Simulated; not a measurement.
# Pb2F4Sn4, HSE06: a self-consistent calculation at fixed positions

Program: an electronic-structure code (development build), plane waves with its own PAW datasets. The cell is a known structure type with other elements put in, then strained and with its atoms displaced. It was generated, and needn't be a real material.

## Input

Lengths are in Å, energies in eV and positions fractional. Keys for the starting density, mixing and convergence are left out.

```yaml
crystal:
  lattice:
    - [4.950104, 4.297013, 0.005097]
    - [4.950753, -4.29776, -0.002597]
    - [0.741415, -0.004844, -5.351751]
  atoms:
    - { symbol: Pb, position: [0.389713, 0.400214, 0.69659] }
    - { symbol: Pb, position: [0.609432, 0.608579, 0.308962] }
    - { symbol: F, position: [0.854962, 0.493721, 0.800488] }
    - { symbol: F, position: [0.500143, 0.143934, 0.19718] }
    - { symbol: F, position: [0.146394, 0.495357, 0.198194] }
    - { symbol: F, position: [0.491723, 0.856906, 0.801182] }
    - { symbol: Sn, position: [0.294615, 0.700081, 0.495937] }
    - { symbol: Sn, position: [0.704798, 0.295008, 0.500251] }
    - { symbol: Sn, position: [0.219592, 0.218969, 0.980863] }
    - { symbol: Sn, position: [0.785233, 0.778212, 0.019681] }
kpoints:
  mp_grid: { grid: [2, 2, 2], shift: [0, 0, 0] }
magnetization:
  spin_polarized: false
scf:
  occupations: { method: gaussian, width: 0.0101 }
hamiltonian:
  pseudopotentials: { kind: paw }
  xc: hse06
basis:
  ecutwfc: 420
```

## Result

The hybrid ran on the mesh above. Its free energy and density were then corrected to a 3×3×4 mesh, by adding the change that a PBE run showed between the two meshes.

- Free energy: -51143.4280 eV per cell, -5114.3428 eV per atom (its zero depends on the PAW datasets)
- Valence electrons: 112
- k-points at the start of the run: 8
- Spin: not polarised

Electrons near each atom are the smooth valence density's integral over a sphere (radii in Å: Pb 1.40, F 0.96, Sn 1.40). The spheres may overlap, only waves up to 11 Å⁻¹ are summed, and the values aren't ionic charges.

| Atom | Electrons |
|---|---|
| Pb 1 | 13.29 |
| Pb 2 | 13.27 |
| F 3 | 6.70 |
| F 4 | 6.70 |
| F 5 | 6.71 |
| F 6 | 6.69 |
| Sn 7 | 12.93 |
| Sn 8 | 12.80 |
| Sn 9 | 12.49 |
| Sn 10 | 12.47 |

Long-wave Fourier components of the smooth valence density, as its integral over the cell times exp(-iG·r), in electrons:

| h k l | d, Å | Re | Im |
|---|---|---|---|
| 1 0 0 | 6.464 | -25.4 | -0.51 |
| 0 1 0 | 6.464 | -26.6 | -0.01 |
| 0 0 1 | 5.352 | 0.29 | -0.12 |
| 1 1 0 | 4.904 | -8.77 | -0.03 |
| 0 1 1 | 4.321 | 18.9 | -0.72 |
| 1 0 1 | 4.315 | 18.7 | -0.41 |
| 1 -1 0 | 4.297 | 7.55 | 0.42 |
| 1 0 -1 | 3.953 | 8.49 | -0.40 |
| 0 1 -1 | 3.948 | 8.81 | -0.13 |
| 1 1 1 | 3.891 | -41.4 | 0.75 |
| 1 1 -1 | 3.392 | -42.7 | -0.61 |
| 1 -1 -1 | 3.354 | 22.1 | -0.41 |
| 1 -1 1 | 3.348 | 21.6 | -1.14 |
| 2 0 0 | 3.232 | -18.5 | 1.07 |

This state isn't known to be the ground state.
